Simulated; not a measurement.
# Pr2Pd2VC, r2SCAN +U: a self-consistent calculation at fixed positions

Program: an electronic-structure code (development build), plane waves with its own PAW datasets. The cell is a known structure type with other elements put in, then strained and with its atoms displaced. It was generated, and needn't be a real material.

## Input

Lengths are in Å, energies in eV and positions fractional. Keys for the starting density, mixing and convergence are left out.

```yaml
crystal:
  lattice:
    - [-2.162598, 3.403978, 4.738439]
    - [4.189941, -0.248403, 0.108612]
    - [1.794704, 2.705159, -4.426998]
  atoms:
    - { symbol: Pr, position: [0.198151, 0.700362, 0.822458] }
    - { symbol: Pr, position: [0.800117, 0.301415, 0.197509] }
    - { symbol: Pd, position: [0.303436, 0.99935, 0.301928] }
    - { symbol: Pd, position: [0.705946, 0.988935, 0.7012] }
    - { symbol: V, position: [0.48829, 0.492413, 0.488923] }
    - { symbol: C, position: [0.014452, 0.018485, 0.000918] }
kpoints:
  mp_grid: { grid: [4, 5, 4], shift: [0.5, 0.5, 0.0] }
magnetization:
  spin_polarized: true
scf:
  occupations: { method: fermi_dirac }
hamiltonian:
  pseudopotentials: { kind: paw }
  xc: r2scan
  hubbard:
    projectors: all-electron-ortho-atomic
    sites: [{ species: Pr, l: f, u_eff: 6.56 }]
basis:
  ecutwfc: 500
```

## Result

- Free energy: -31036.1611 eV per cell, -5172.6935 eV per atom (its zero depends on the PAW datasets)
- Energy extrapolated to zero smearing: -31036.0843 eV per cell
- Valence electrons: 79
- k-points at the start of the run: 40
- Spin: collinear
- Total spin moment of the cell: about 2.9 μB

Electrons near each atom are the smooth valence density's integral over a sphere (radii in Å: Pr 1.40, Pd 1.40, V 1.40, C 1.06). The spheres may overlap, only waves up to 11 Å⁻¹ are summed, and the values aren't ionic charges. The spin moments are the program's own, from other spheres that don't overlap.

| Atom | Electrons | Spin moment, μB |
|---|---|---|
| Pr 1 | 10.41 | 2.04 |
| Pr 2 | 10.38 | 2.09 |
| Pd 3 | 18.13 | 0.06 |
| Pd 4 | 17.98 | 0.06 |
| V 5 | 12.47 | -1.64 |
| C 6 | 4.06 | 0.05 |

Long-wave Fourier components of the smooth valence density, as its integral over the cell times exp(-iG·r), in electrons:

| h k l | d, Å | Re | Im |
|---|---|---|---|
| 1 0 0 | 5.321 | -11.0 | -0.81 |
| 0 0 1 | 4.835 | -9.91 | -1.09 |
| 1 0 -1 | 4.613 | 30.3 | -1.74 |
| 0 1 0 | 3.882 | 15.9 | 0.27 |
| 1 -1 -1 | 3.711 | 14.6 | -1.40 |
| 1 -1 0 | 3.645 | -9.07 | 0.67 |
| 0 1 1 | 3.248 | -9.46 | 1.34 |
| 1 0 1 | 3.026 | 2.97 | 1.07 |
| 2 -1 -1 | 2.874 | 12.3 | 1.23 |
| 2 0 -1 | 2.865 | -21.2 | -1.33 |
| 0 1 -1 | 2.846 | 11.8 | -0.28 |
| 1 1 0 | 2.795 | 10.7 | 0.45 |
| 2 0 0 | 2.661 | -14.9 | 1.65 |
| 1 0 -2 | 2.634 | -20.1 | -0.67 |

This state isn't known to be the ground state. An open f shell has many self-consistent states, and a run often ends in a higher one.
